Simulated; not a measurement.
# Ga2Ca2N2, BLYP: a self-consistent calculation at fixed positions

Program: an electronic-structure code (development build), plane waves with its own PAW datasets. The cell is strained, with displaced atoms. It was generated, and needn't be a real material.

## Input

Lengths are in Å, energies in eV and positions fractional. Keys for the starting density, mixing and convergence are left out.

```yaml
crystal:
  lattice:
    - [3.668565, -0.03307, 0.000561]
    - [-0.03307, 3.602287, 0.023267]
    - [0.001188, 0.049258, 7.716382]
  atoms:
    - { symbol: Ga, position: [0.02889, 0.485021, 0.064237] }
    - { symbol: Ga, position: [0.530338, 0.0436, 0.907017] }
    - { symbol: Ca, position: [0.012633, 0.463357, 0.653828] }
    - { symbol: Ca, position: [0.457241, 0.927762, 0.318225] }
    - { symbol: "N", position: [0.961674, 0.546927, 0.328122] }
    - { symbol: "N", position: [0.520087, 0.013154, 0.671626] }
kpoints:
  mp_grid: { grid: [5, 5, 3], shift: [0.0, 0.0, 0.0] }
magnetization:
  spin_polarized: false
scf:
  occupations: { method: fermi_dirac }
  lower_state_search: "off"
hamiltonian:
  pseudopotentials: { kind: paw }
  xc: blyp
total_charge: -2
basis:
  ecutwfc: 420
```

## Result

- Free energy: -11986.0286 eV per cell, -1997.6714 eV per atom (its zero depends on the PAW datasets)
- Energy extrapolated to zero smearing: -11986.0052 eV per cell
- Valence electrons: 58
- k-points at the start of the run: 38
- Spin: not polarised

Electrons near each atom are the smooth valence density's integral over a sphere (radii in Å: Ga 1.40, Ca 1.40, N 1.02). The spheres may overlap, only waves up to 11 Å⁻¹ are summed, and the values aren't ionic charges.

| Atom | Electrons |
|---|---|
| Ga 1 | 12.36 |
| Ga 2 | 12.69 |
| Ca 3 | 8.74 |
| Ca 4 | 8.82 |
| N 5 | 4.86 |
| N 6 | 4.94 |

Long-wave Fourier components of the smooth valence density, as its integral over the cell times exp(-iG·r), in electrons:

| h k l | d, Å | Re | Im |
|---|---|---|---|
| 0 0 1 | 7.716 | 8.08 | 1.13 |
| 0 0 2 | 3.858 | -0.08 | 0.83 |
| 1 0 0 | 3.668 | 0.14 | -0.70 |
| 0 1 0 | 3.602 | -0.66 | -1.42 |
| 1 0 1 | 3.313 | -2.56 | -4.84 |
| 1 0 -1 | 3.312 | 2.24 | 5.22 |
| 0 1 1 | 3.280 | 5.87 | 1.72 |
| 0 1 -1 | 3.248 | -5.93 | -9.04 |
| 1 0 2 | 2.659 | 1.66 | -16.8 |
| 1 0 -2 | 2.658 | 6.21 | 16.8 |
| 0 1 2 | 2.650 | -6.17 | 13.5 |
| 0 1 -2 | 2.616 | -1.69 | -19.1 |
| 1 -1 0 | 2.594 | -31.7 | 2.56 |
| 0 0 3 | 2.572 | 17.4 | 3.02 |

This state isn't known to be the ground state.
